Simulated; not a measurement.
# Ni2C2O6Sn2Lu2Ag2, r2SCAN: a self-consistent calculation at fixed positions

Program: an electronic-structure code (development build), plane waves with its own PAW datasets. The cell is a stack of two films. It was generated, and needn't be a real material.

## Input

Lengths are in Å, energies in eV and positions fractional. Keys for the starting density, mixing and convergence are left out.

```yaml
crystal:
  lattice:
    - [4.566117, -0.025984, 0.01301]
    - [-2.305561, 3.926615, -0.045658]
    - [0.036271, -0.126039, 12.507154]
  atoms:
    - { symbol: Ni, position: [0.700345, 0.614604, 0.056426] }
    - { symbol: Ni, position: [0.040676, 0.276723, 0.240059] }
    - { symbol: C, position: [0.692905, 0.618361, 0.334862] }
    - { symbol: C, position: [0.336425, 0.93464, 0.141823] }
    - { symbol: O, position: [0.391327, 0.297856, 0.329199] }
    - { symbol: O, position: [0.967766, 0.60091, 0.334119] }
    - { symbol: O, position: [0.666412, 0.878558, 0.333328] }
    - { symbol: O, position: [0.598321, 0.190208, 0.13592] }
    - { symbol: O, position: [0.056465, 0.904075, 0.134744] }
    - { symbol: O, position: [0.324731, 0.636835, 0.142152] }
    - { symbol: Sn, position: [0.68266, 0.761466, 0.815328] }
    - { symbol: Sn, position: [0.077253, 0.447355, 0.528892] }
    - { symbol: Lu, position: [0.361954, 0.074155, 0.651325] }
    - { symbol: Lu, position: [0.358525, 0.087379, 0.921392] }
    - { symbol: Ag, position: [0.735605, 0.770117, 0.478739] }
    - { symbol: Ag, position: [0.012328, 0.430297, 0.760222] }
kpoints:
  mp_grid: { grid: [5, 5, 2], shift: [0.5, 0.5, 0.0] }
magnetization:
  spin_polarized: false
scf:
  occupations: { method: fermi_dirac }
  lower_state_search: "off"
hamiltonian:
  pseudopotentials: { kind: paw }
  xc: r2scan
basis:
  ecutwfc: 500
```

## Result

- Free energy: -72369.4560 eV per cell, -4523.0910 eV per atom (its zero depends on the PAW datasets)
- Energy extrapolated to zero smearing: -72369.2865 eV per cell
- Valence electrons: 196
- k-points at the start of the run: 26
- Spin: not polarised

Electrons near each atom are the smooth valence density's integral over a sphere (radii in Å: Ni 1.38, C 1.06, O 0.95, Sn 1.40, Lu 1.40, Ag 1.40). The spheres may overlap, only waves up to 11 Å⁻¹ are summed, and the values aren't ionic charges.

| Atom | Electrons |
|---|---|
| Ni 1 | 18.06 |
| Ni 2 | 17.75 |
| C 3 | 5.95 |
| C 4 | 6.67 |
| O 5 | 5.82 |
| O 6 | 5.96 |
| O 7 | 6.07 |
| O 8 | 6.17 |
| O 9 | 6.19 |
| O 10 | 5.97 |
| Sn 11 | 12.52 |
| Sn 12 | 12.42 |
| Lu 13 | 22.88 |
| Lu 14 | 22.87 |
| Ag 15 | 18.69 |
| Ag 16 | 18.37 |

Long-wave Fourier components of the smooth valence density, as its integral over the cell times exp(-iG·r), in electrons:

| h k l | d, Å | Re | Im |
|---|---|---|---|
| 0 0 1 | 12.505 | 3.07 | 3.19 |
| 0 0 2 | 6.253 | -9.83 | -6.57 |
| 0 0 3 | 4.168 | -7.05 | -0.56 |
| 1 -1 0 | 3.963 | 9.58 | -15.4 |
| 1 0 0 | 3.924 | -2.49 | -2.48 |
| 0 1 0 | 3.913 | 1.24 | -2.28 |
| 1 -1 1 | 3.795 | 21.4 | -39.1 |
| 1 -1 -1 | 3.762 | -16.7 | -2.86 |
| 0 1 -1 | 3.756 | -0.07 | -16.4 |
| 1 0 -1 | 3.750 | -30.7 | 8.10 |
| 1 0 1 | 3.739 | 0.16 | -15.0 |
| 0 1 1 | 3.713 | 10.7 | 10.1 |
| 1 -1 2 | 3.370 | 12.5 | -11.0 |
| 0 1 -2 | 3.347 | 10.0 | 26.7 |

This state isn't known to be the ground state.
